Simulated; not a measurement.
# O4Ni2, PBE +U: a self-consistent calculation at fixed positions

Program: an electronic-structure code (development build), plane waves with its own PAW datasets. The cell is a known structure type with other elements put in, at an estimated volume. It was generated, and needn't be a real material.

## Input

Lengths are in Å, energies in eV and positions fractional. Keys for the starting density, mixing and convergence are left out.

```yaml
crystal:
  lattice:
    - [0.0, 4.880536, 0.0]
    - [2.817784, 0.0, 0.0]
    - [0.0, 0.0, 4.235765]
  atoms:
    - { symbol: O, position: [0.33335, 0.99995, 0.2] }
    - { symbol: O, position: [0.83335, 0.49995, 0.2] }
    - { symbol: O, position: [0.16665, 0.50005, 0.8] }
    - { symbol: O, position: [0.66665, 5.0e-05, 0.8] }
    - { symbol: Ni, position: [0.0, 0.0, 0.0] }
    - { symbol: Ni, position: [0.5, 0.5, 0.0] }
kpoints:
  mp_grid: { grid: [4, 6, 4], shift: [0.0, 0.5, 0.5] }
magnetization:
  spin_polarized: true
  magnetic_field: 130.43
scf:
  occupations: { method: fermi_dirac }
hamiltonian:
  pseudopotentials: { kind: paw }
  xc: pbe
  hubbard:
    projectors: all-electron-ortho-atomic
    sites: [{ species: Ni, l: d, u_eff: 3.67 }]
basis:
  ecutwfc: 420
```

## Result

- Free energy: -13939.1734 eV per cell, -2323.1956 eV per atom (its zero depends on the PAW datasets)
- Energy extrapolated to zero smearing: -13939.1731 eV per cell
- Valence electrons: 60
- k-points at the start of the run: 48
- Spin: collinear, with every site's spin moment under 0.01 μB

Electrons near each atom are the smooth valence density's integral over a sphere (radii in Å: O 0.95, Ni 1.38). The spheres may overlap, only waves up to 11 Å⁻¹ are summed, and the values aren't ionic charges.

| Atom | Electrons |
|---|---|
| O 1 | 5.68 |
| O 2 | 5.68 |
| O 3 | 5.68 |
| O 4 | 5.68 |
| Ni 5 | 19.54 |
| Ni 6 | 19.54 |

Long-wave Fourier components of the smooth valence density, as its integral over the cell times exp(-iG·r), in electrons:

| h k l | d, Å | Re | Im |
|---|---|---|---|
| 0 0 1 | 4.236 | 36.6 | 0.00 |
| 1 1 0 | 2.440 | 16.5 | 0.00 |
| 1 -1 0 | 2.440 | 16.5 | 0.00 |
| 2 0 0 | 2.440 | 16.5 | 0.00 |
| 0 0 2 | 2.118 | 11.5 | 0.00 |
| 1 1 1 | 2.115 | 9.22 | 0.00 |
| 1 1 -1 | 2.115 | 30.4 | 0.00 |
| 1 -1 1 | 2.115 | 9.22 | 0.00 |
| 1 -1 -1 | 2.115 | 30.4 | 0.00 |
| 2 0 1 | 2.115 | 30.4 | 0.00 |
| 2 0 -1 | 2.115 | 9.22 | 0.00 |
| 1 1 2 | 1.599 | 15.9 | 0.00 |
| 1 1 -2 | 1.599 | 24.2 | 0.00 |
| 1 -1 2 | 1.599 | 15.9 | 0.00 |

This state isn't known to be the ground state.
